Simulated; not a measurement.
# CrKP2S7, r2SCAN +U: a self-consistent calculation at fixed positions

Program: an electronic-structure code (development build), plane waves with its own PAW datasets. The cell is a slab in vacuum. It was generated, and needn't be a real material.

## Input

Lengths are in Å, energies in eV and positions fractional. Keys for the starting density, mixing and convergence are left out.

```yaml
crystal:
  lattice:
    - [9.463153, 0.0, 0.0]
    - [-0.099769, -6.480351, 0.0]
    - [0.0, 0.0, 20.11233558]
  atoms:
    - { symbol: Cr, position: [0.823813, 0.553364, 0.54450141] }
    - { symbol: K, position: [0.275386, 0.158224, 0.55595722] }
    - { symbol: P, position: [0.716132, 0.126501, 0.56117804] }
    - { symbol: P, position: [0.100628, 0.714098, 0.45690056] }
    - { symbol: S, position: [0.707268, 0.846542, 0.49087576] }
    - { symbol: S, position: [0.291091, 0.525683, 0.43989892] }
    - { symbol: S, position: [0.939235, 0.532571, 0.42788395] }
    - { symbol: S, position: [0.886706, 0.227378, 0.5773738] }
    - { symbol: S, position: [0.619372, 0.382986, 0.51021524] }
    - { symbol: S, position: [0.064577, 0.712492, 0.56444289] }
    - { symbol: S, position: [0.109973, 0.98323, 0.4226262] }
kpoints:
  mp_grid: { grid: [2, 3, 1], shift: [0.0, 0.5, 0.0] }
magnetization:
  spin_polarized: true
scf:
  occupations: { method: fermi_dirac }
hamiltonian:
  pseudopotentials: { kind: paw }
  xc: r2scan
  hubbard:
    projectors: all-electron-ortho-atomic
    sites: [{ species: Cr, l: d, u_eff: 3.52 }]
efield:
  axis: 3
  dipole_correction: true
basis:
  ecutwfc: 500
```

## Result

- Free energy: -12784.2433 eV per cell, -1162.2039 eV per atom (its zero depends on the PAW datasets)
- Energy extrapolated to zero smearing: -12784.1576 eV per cell
- Valence electrons: 75
- k-points at the start of the run: 4
- Spin: collinear
- Total spin moment of the cell: about 1.2 μB

Electrons near each atom are the smooth valence density's integral over a sphere (radii in Å: Cr 1.40, K 1.40, P 1.39, S 1.32). The spheres may overlap, only waves up to 11 Å⁻¹ are summed, and the values aren't ionic charges. The spin moments are the program's own, from other spheres that don't overlap.

| Atom | Electrons | Spin moment, μB |
|---|---|---|
| Cr 1 | 13.22 | 3.20 |
| K 2 | 7.78 | 0.00 |
| P 3 | 5.32 | -0.06 |
| P 4 | 5.58 | 0.02 |
| S 5 | 5.17 | -0.30 |
| S 6 | 5.10 | -0.35 |
| S 7 | 5.36 | -0.25 |
| S 8 | 5.87 | -0.07 |
| S 9 | 5.36 | -0.15 |
| S 10 | 5.33 | -0.12 |
| S 11 | 5.53 | -0.07 |

Eigenvalues of the Hubbard occupation matrices (spin up; spin down):

- Cr 1 3d: 0.50 0.74 0.97 0.98 0.98; 0.04 0.04 0.06 0.10 0.23

Long-wave Fourier components of the smooth valence density, as its integral over the cell times exp(-iG·r), in electrons:

| h k l | d, Å | Re | Im |
|---|---|---|---|
| 0 0 1 | 20.112 | -69.2 | 4.81 |
| 0 0 2 | 10.056 | 53.6 | -9.03 |
| 1 0 0 | 9.462 | 19.1 | 9.21 |
| 1 0 1 | 8.562 | -23.0 | -9.17 |
| 1 0 -1 | 8.562 | -10.5 | -9.27 |
| 1 0 2 | 6.891 | 21.5 | 8.94 |
| 1 0 -2 | 6.891 | -0.29 | 9.46 |
| 0 0 3 | 6.704 | -32.8 | 12.2 |
| 0 1 0 | 6.480 | -12.0 | 1.95 |
| 0 1 1 | 6.168 | 16.4 | -1.73 |
| 0 1 -1 | 6.168 | 6.77 | -2.53 |
| 1 0 3 | 5.470 | -15.9 | -8.36 |
| 1 0 -3 | 5.470 | 10.2 | -9.76 |
| 0 1 2 | 5.447 | -18.5 | 2.20 |

This state isn't known to be the ground state.
